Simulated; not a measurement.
# W2Ca2O8Cu, PBE: a self-consistent calculation at fixed positions

Program: an electronic-structure code (development build), plane waves with its own PAW datasets. The cell is a crystal's, with a point defect. It was generated, and needn't be a real material.

## Input

Lengths are in Å, energies in eV and positions fractional. Keys for the starting density, mixing and convergence are left out.

```yaml
crystal:
  lattice:
    - [0.029095, 5.449105, -0.004162]
    - [5.327193, 0.029095, 0.007686]
    - [2.669663, 2.743693, -5.99995]
  atoms:
    - { symbol: W, position: [0.378636, 0.13003, 0.747826], spin: 1.0 }
    - { symbol: W, position: [0.633176, 0.873233, 0.244336], spin: 1.0 }
    - { symbol: Ca, position: [0.87606, 0.618327, 0.752472] }
    - { symbol: Ca, position: [0.121604, 0.380654, 0.249682] }
    - { symbol: O, position: [0.217498, 0.350068, 0.581494] }
    - { symbol: O, position: [0.850788, 0.189994, 0.087697] }
    - { symbol: O, position: [0.693874, 0.062607, 0.592101] }
    - { symbol: O, position: [0.568683, 0.719342, 0.088409] }
    - { symbol: O, position: [0.772325, 0.653406, 0.42149] }
    - { symbol: O, position: [0.157912, 0.81985, 0.912221] }
    - { symbol: O, position: [0.300754, 0.936141, 0.413215] }
    - { symbol: O, position: [0.43577, 0.28625, 0.909789] }
    - { symbol: Cu, position: [0.140837, 0.843427, 0.293193], spin: 1.0 }
kpoints:
  mp_grid: { grid: [4, 4, 3], shift: [0.5, 0.0, 0.5] }
magnetization:
  spin_polarized: true
scf:
  occupations: { method: fermi_dirac }
hamiltonian:
  pseudopotentials: { kind: paw }
  xc: pbe
basis:
  ecutwfc: 420
```

## Result

- Free energy: -35574.1746 eV per cell, -2736.4750 eV per atom (its zero depends on the PAW datasets)
- Energy extrapolated to zero smearing: -35574.0881 eV per cell
- Valence electrons: 115
- k-points at the start of the run: 24
- Spin: collinear, with every site's spin moment under 0.01 μB

Electrons near each atom are the smooth valence density's integral over a sphere (radii in Å: W 1.40, Ca 1.40, O 0.95, Cu 1.40). The spheres may overlap, only waves up to 11 Å⁻¹ are summed, and the values aren't ionic charges.

| Atom | Electrons |
|---|---|
| W 1 | 14.22 |
| W 2 | 14.26 |
| Ca 3 | 8.36 |
| Ca 4 | 8.45 |
| O 5 | 5.75 |
| O 6 | 5.79 |
| O 7 | 5.79 |
| O 8 | 5.81 |
| O 9 | 5.84 |
| O 10 | 5.81 |
| O 11 | 5.94 |
| O 12 | 5.79 |
| Cu 13 | 19.83 |

Long-wave Fourier components of the smooth valence density, as its integral over the cell times exp(-iG·r), in electrons:

| h k l | d, Å | Re | Im |
|---|---|---|---|
| 0 0 1 | 6.002 | -4.58 | -16.6 |
| 1 0 1 | 4.965 | -6.22 | -7.16 |
| 1 0 0 | 4.959 | 1.57 | -12.6 |
| 0 1 0 | 4.874 | 18.5 | 13.9 |
| 0 1 1 | 4.864 | 21.6 | -12.6 |
| 1 1 1 | 3.830 | -2.47 | -15.9 |
| 1 -1 0 | 3.789 | -3.79 | -14.8 |
| 1 1 0 | 3.230 | -13.0 | 1.48 |
| 1 0 2 | 3.227 | 8.97 | 14.6 |
| 1 1 2 | 3.227 | 14.7 | 6.44 |
| 1 0 -1 | 3.223 | -1.50 | 13.3 |
| 1 -1 1 | 3.208 | 15.8 | 7.76 |
| 0 1 -1 | 3.204 | -24.2 | 4.81 |
| 1 -1 -1 | 3.199 | -13.5 | 0.31 |

This state isn't known to be the ground state.
